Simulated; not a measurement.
# As4Cu2Ho2, PBE +U: a self-consistent calculation at fixed positions

Program: an electronic-structure code (development build), plane waves with its own PAW datasets. The cell matches entry 1531901 of the Crystallography Open Database, at 1.048 times its volume per atom.

## Input

Lengths are in Å, energies in eV and positions fractional. Keys for the starting density, mixing and convergence are left out.

```yaml
crystal:
  lattice:
    - [3.93534719, 0.0, 0.0]
    - [0.0, 3.93534719, 0.0]
    - [0.0, 0.0, 9.98261664]
  atoms:
    - { symbol: As, position: [0.75, 0.25, 0.0] }
    - { symbol: As, position: [0.25, 0.75, 0.0] }
    - { symbol: As, position: [0.25, 0.25, 0.66203] }
    - { symbol: As, position: [0.75, 0.75, 0.33797] }
    - { symbol: Cu, position: [0.75, 0.25, 0.5], spin: 1.0 }
    - { symbol: Cu, position: [0.25, 0.75, 0.5], spin: 1.0 }
    - { symbol: Ho, position: [0.25, 0.25, 0.23719], spin: 4.0 }
    - { symbol: Ho, position: [0.75, 0.75, 0.76281], spin: 4.0 }
kpoints:
  mp_grid: { grid: [5, 5, 2], shift: [0.0, 0.0, 0.5] }
magnetization:
  spin_polarized: true
scf:
  occupations: { method: fermi_dirac }
hamiltonian:
  pseudopotentials: { kind: paw }
  xc: pbe
  hubbard:
    projectors: all-electron-ortho-atomic
    sites:
      - { species: Cu, l: d, u: 5.7, j: 0.81 }
      - { species: Ho, l: f, u: 4.1, j: 0.74 }
basis:
  ecutwfc: 420
```

## Result

- Free energy: -55319.6997 eV per cell, -6914.9625 eV per atom (its zero depends on the PAW datasets)
- Energy extrapolated to zero smearing: -55319.6639 eV per cell
- Valence electrons: 140
- k-points at the start of the run: 25 (the crystal's symmetry wasn't imposed)
- Spin: collinear
- Total spin moment of the cell: about 7.9 μB

Electrons near each atom are the smooth valence density's integral over a sphere (radii in Å: As 1.40, Cu 1.40, Ho 1.40). The spheres may overlap, only waves up to 11 Å⁻¹ are summed, and the values aren't ionic charges. The spin moments are the program's own, from other spheres that don't overlap.

| Atom | Electrons | Spin moment, μB |
|---|---|---|
| As 1 | 13.97 | -0.01 |
| As 2 | 13.97 | -0.01 |
| As 3 | 14.28 | -0.01 |
| As 4 | 14.28 | -0.01 |
| Cu 5 | 18.61 | 0.00 |
| Cu 6 | 18.61 | 0.00 |
| Ho 7 | 18.75 | 3.98 |
| Ho 8 | 18.75 | 3.98 |

Long-wave Fourier components of the smooth valence density, as its integral over the cell times exp(-iG·r), in electrons:

| h k l | d, Å | Re | Im |
|---|---|---|---|
| 0 0 1 | 9.983 | -20.1 | 0.00 |
| 0 0 2 | 4.991 | 14.0 | 0.00 |
| 0 1 1 | 3.661 | -10.8 | 0.00 |
| 0 1 -1 | 3.661 | 10.8 | 0.00 |
| 1 0 1 | 3.661 | -10.8 | 0.00 |
| 1 0 -1 | 3.661 | 10.8 | 0.00 |
| 0 0 3 | 3.328 | 5.30 | 0.00 |
| 0 1 2 | 3.090 | -22.7 | 0.00 |
| 0 1 -2 | 3.090 | 22.7 | 0.00 |
| 1 0 2 | 3.090 | -22.7 | 0.00 |
| 1 0 -2 | 3.090 | 22.7 | 0.00 |
| 1 1 0 | 2.783 | 2.92 | 0.00 |
| 1 -1 0 | 2.783 | -2.92 | 0.00 |
| 1 1 1 | 2.680 | -1.31 | 0.00 |

This state isn't known to be the ground state. An open f shell has many self-consistent states, and a run often ends in a higher one.
